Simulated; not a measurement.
# HfIr6Fe6, r2SCAN: a self-consistent calculation at fixed positions

Program: an electronic-structure code (development build), plane waves with its own PAW datasets. The cell is a known structure type with other elements put in, at an estimated volume. It was generated, and needn't be a real material.

## Input

Lengths are in Å, energies in eV and positions fractional. Keys for the starting density, mixing and convergence are left out.

```yaml
crystal:
  lattice:
    - [4.799702, 0.0, 0.0]
    - [-2.399851, 4.156666, 0.0]
    - [0.0, 0.0, 7.655548]
  atoms:
    - { symbol: Hf, position: [0.0, 0.0, 0.0] }
    - { symbol: Ir, position: [0.3333, 0.6667, 0.5] }
    - { symbol: Ir, position: [0.6666, 0.3333, 0.5] }
    - { symbol: Ir, position: [0.3333, 0.6667, 0.0] }
    - { symbol: Ir, position: [0.6666, 0.3333, 0.0] }
    - { symbol: Ir, position: [0.0, 0.0, 0.341] }
    - { symbol: Ir, position: [0.0, 0.0, 0.659] }
    - { symbol: Fe, position: [0.5, 0.0, 0.248] }
    - { symbol: Fe, position: [0.5, 0.5, 0.248] }
    - { symbol: Fe, position: [0.0, 0.5, 0.248] }
    - { symbol: Fe, position: [0.0, 0.5, 0.752] }
    - { symbol: Fe, position: [0.5, 0.5, 0.752] }
    - { symbol: Fe, position: [0.5, 0.0, 0.752] }
kpoints:
  mp_grid: { grid: [4, 4, 3], shift: [0.0, 0.0, 0.0] }
magnetization:
  spin_polarized: false
scf:
  occupations: { method: fermi_dirac }
  lower_state_search: "off"
hamiltonian:
  pseudopotentials: { kind: paw }
  xc: r2scan
basis:
  ecutwfc: 500
```

## Result

- Free energy: -114333.9932 eV per cell, -8794.9226 eV per atom (its zero depends on the PAW datasets)
- Energy extrapolated to zero smearing: -114333.7066 eV per cell
- Valence electrons: 224
- k-points at the start of the run: 14
- Spin: not polarised

Electrons near each atom are the smooth valence density's integral over a sphere (radii in Å: Hf 1.40, Ir 1.40, Fe 1.40). The spheres may overlap, only waves up to 11 Å⁻¹ are summed, and the values aren't ionic charges.

| Atom | Electrons |
|---|---|
| Hf 1 | 24.39 |
| Ir 2 | 16.51 |
| Ir 3 | 16.51 |
| Ir 4 | 16.79 |
| Ir 5 | 16.79 |
| Ir 6 | 16.41 |
| Ir 7 | 16.41 |
| Fe 8 | 17.03 |
| Fe 9 | 17.03 |
| Fe 10 | 17.03 |
| Fe 11 | 17.03 |
| Fe 12 | 17.03 |
| Fe 13 | 17.03 |

Long-wave Fourier components of the smooth valence density, as its integral over the cell times exp(-iG·r), in electrons:

| h k l | d, Å | Re | Im |
|---|---|---|---|
| 0 0 1 | 7.655 | 8.57 | 0.00 |
| 0 1 0 | 4.157 | -5.92 | 0.00 |
| 1 0 0 | 4.157 | -5.94 | -0.01 |
| 1 -1 0 | 4.157 | -5.94 | -0.01 |
| 0 0 2 | 3.828 | -19.1 | 0.00 |
| 0 1 1 | 3.653 | 6.55 | 0.00 |
| 0 1 -1 | 3.653 | 6.55 | 0.00 |
| 1 0 1 | 3.653 | 6.55 | 0.00 |
| 1 0 -1 | 3.653 | 6.55 | 0.00 |
| 1 -1 1 | 3.653 | 6.55 | 0.00 |
| 1 -1 -1 | 3.653 | 6.55 | 0.00 |
| 0 1 2 | 2.816 | 12.3 | 0.00 |
| 0 1 -2 | 2.816 | 12.3 | 0.00 |
| 1 0 2 | 2.816 | 12.3 | -0.01 |

This state isn't known to be the ground state.
